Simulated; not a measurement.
# ScSb, a composed functional: a self-consistent calculation at fixed positions

Program: an electronic-structure code (development build), plane waves with its own PAW datasets. The cell is a known structure type with other elements put in, at an estimated volume. It was generated, and needn't be a real material.

## Input

Lengths are in Å, energies in eV and positions fractional. Keys for the starting density, mixing and convergence are left out.

```yaml
crystal:
  lattice:
    - [0.0, 2.905623, 2.905623]
    - [2.905623, 0.0, 2.905623]
    - [2.905623, 2.905623, 0.0]
  atoms:
    - { symbol: Sc, position: [0.0, 0.0, 0.0] }
    - { symbol: Sb, position: [0.5, 0.5, 0.5] }
kpoints:
  mp_grid: { grid: [5, 5, 5], shift: [0.0, 0.0, 0.0] }
magnetization:
  spin_polarized: false
scf:
  occupations: { method: cold, width: 0.0106 }
  lower_state_search: "off"
hamiltonian:
  pseudopotentials: { kind: paw }
  xc: { exchange: { rpw86: 0.16, rpbe: 0.84 }, correlation: lda }
basis:
  ecutwfc: 420
```

## Result

- Free energy: -8724.3873 eV per cell, -4362.1936 eV per atom (its zero depends on the PAW datasets)
- Energy extrapolated to zero smearing: -8724.3872 eV per cell
- Valence electrons: 26
- k-points at the start of the run: 10
- Spin: not polarised

Electrons near each atom are the smooth valence density's integral over a sphere (radii in Å: Sc 1.40, Sb 1.40). The spheres may overlap, only waves up to 11 Å⁻¹ are summed, and the values aren't ionic charges.

| Atom | Electrons |
|---|---|
| Sc 1 | 9.54 |
| Sb 2 | 13.42 |

Long-wave Fourier components of the smooth valence density, as its integral over the cell times exp(-iG·r), in electrons:

| h k l | d, Å | Re | Im |
|---|---|---|---|
| 0 0 1 | 3.355 | -2.91 | 0.00 |
| 0 1 0 | 3.355 | -2.91 | 0.00 |
| 1 0 0 | 3.355 | -2.91 | 0.00 |
| 1 1 1 | 3.355 | -2.91 | 0.00 |
| 0 1 1 | 2.906 | 14.9 | 0.00 |
| 1 0 1 | 2.906 | 14.9 | 0.00 |
| 1 1 0 | 2.906 | 14.9 | 0.00 |
| 0 1 -1 | 2.055 | 10.3 | 0.00 |
| 1 0 -1 | 2.055 | 10.3 | 0.00 |
| 1 1 2 | 2.055 | 10.3 | 0.00 |
| 1 2 1 | 2.055 | 10.3 | 0.00 |
| 1 -1 0 | 2.055 | 10.3 | 0.00 |
| 2 1 1 | 2.055 | 10.3 | 0.00 |
| 0 1 2 | 1.752 | -1.49 | 0.00 |

This state isn't known to be the ground state.
